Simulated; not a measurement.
# Ru4Y2, r2SCAN with spin-orbit coupling: a self-consistent calculation at fixed positions

Program: an electronic-structure code (development build), plane waves with its own PAW datasets. The cell is a known structure type with other elements put in, then strained and with its atoms displaced. It was generated, and needn't be a real material.

## Input

Lengths are in Å, energies in eV and positions fractional. Keys for the starting density, mixing and convergence are left out.

```yaml
crystal:
  lattice:
    - [-0.032628, 3.778581, 3.978674]
    - [3.722725, 0.060163, 3.885883]
    - [3.687688, 3.650754, 0.0952]
  atoms:
    - { symbol: Ru, position: [0.623865, 0.61129, 0.634793], spin: 2, spin_axis: [0.71054, 0.70342, 0.01834] }
    - { symbol: Ru, position: [0.130703, 0.622005, 0.611445], spin: -2, spin_axis: [0.71054, 0.70342, 0.01834] }
    - { symbol: Ru, position: [0.63209, 0.627332, 0.110824], spin: 2, spin_axis: [0.71054, 0.70342, 0.01834] }
    - { symbol: Ru, position: [0.633929, 0.114966, 0.614894], spin: -2, spin_axis: [0.71054, 0.70342, 0.01834] }
    - { symbol: "Y", position: [0.98215, 0.007922, 0.997834] }
    - { symbol: "Y", position: [0.258402, 0.25242, 0.243933] }
kpoints:
  mp_grid: { grid: [4, 4, 4], shift: [0.5, 0.5, 0.0] }
magnetization:
  noncollinear: true
  spin_orbit: true
scf:
  occupations: { method: fermi_dirac, width: 0.0371 }
hamiltonian:
  pseudopotentials: { kind: paw_fr }
  xc: r2scan
basis:
  ecutwfc: 500
```

## Result

- Free energy: -31248.6689 eV per cell, -5208.1115 eV per atom (its zero depends on the PAW datasets)
- Energy extrapolated to zero smearing: -31248.6568 eV per cell
- Valence electrons: 86
- k-points at the start of the run: 64
- Spin: spinor wavefunctions
- Total spin moment of the cell: about (-0.6, -0.6, 0.0) μB

Electrons near each atom are the smooth valence density's integral over a sphere (radii in Å: Ru 1.40, Y 1.40). The spheres may overlap, only waves up to 11 Å⁻¹ are summed, and the values aren't ionic charges. The spin moments are the program's own, under a smooth weight round each atom that overlaps its neighbours', so an atom can show some of a neighbour's spin and they needn't add up to the total.

| Atom | Electrons | Spin moment (x, y, z), μB |
|---|---|---|
| Ru 1 | 15.29 | -0.14, -0.14, 0.00 |
| Ru 2 | 15.26 | -0.15, -0.15, 0.00 |
| Ru 3 | 15.30 | -0.15, -0.14, 0.00 |
| Ru 4 | 15.30 | -0.17, -0.17, 0.00 |
| Y 5 | 8.99 | 0.03, 0.03, 0.00 |
| Y 6 | 8.97 | 0.03, 0.02, 0.00 |

Long-wave Fourier components of the smooth valence density, as its integral over the cell times exp(-iG·r), in electrons:

| h k l | d, Å | Re | Im |
|---|---|---|---|
| 1 0 0 | 4.439 | -10.2 | 11.6 |
| 1 1 1 | 4.386 | -8.77 | -10.8 |
| 0 1 0 | 4.298 | -10.5 | 9.52 |
| 0 0 1 | 4.242 | -9.80 | 10.2 |
| 1 1 0 | 3.881 | 0.53 | 0.98 |
| 0 1 1 | 3.721 | -0.82 | -0.50 |
| 1 0 1 | 3.681 | -1.65 | 0.90 |
| 2 1 1 | 2.740 | 9.13 | -0.14 |
| 1 2 1 | 2.688 | 9.10 | -1.39 |
| 1 0 -1 | 2.684 | 9.02 | 1.82 |
| 1 -1 0 | 2.641 | 8.71 | 1.12 |
| 0 1 -1 | 2.607 | 8.55 | 1.04 |
| 1 1 2 | 2.593 | 8.36 | 2.04 |
| 2 1 0 | 2.356 | 14.6 | 14.8 |

This state isn't known to be the ground state.
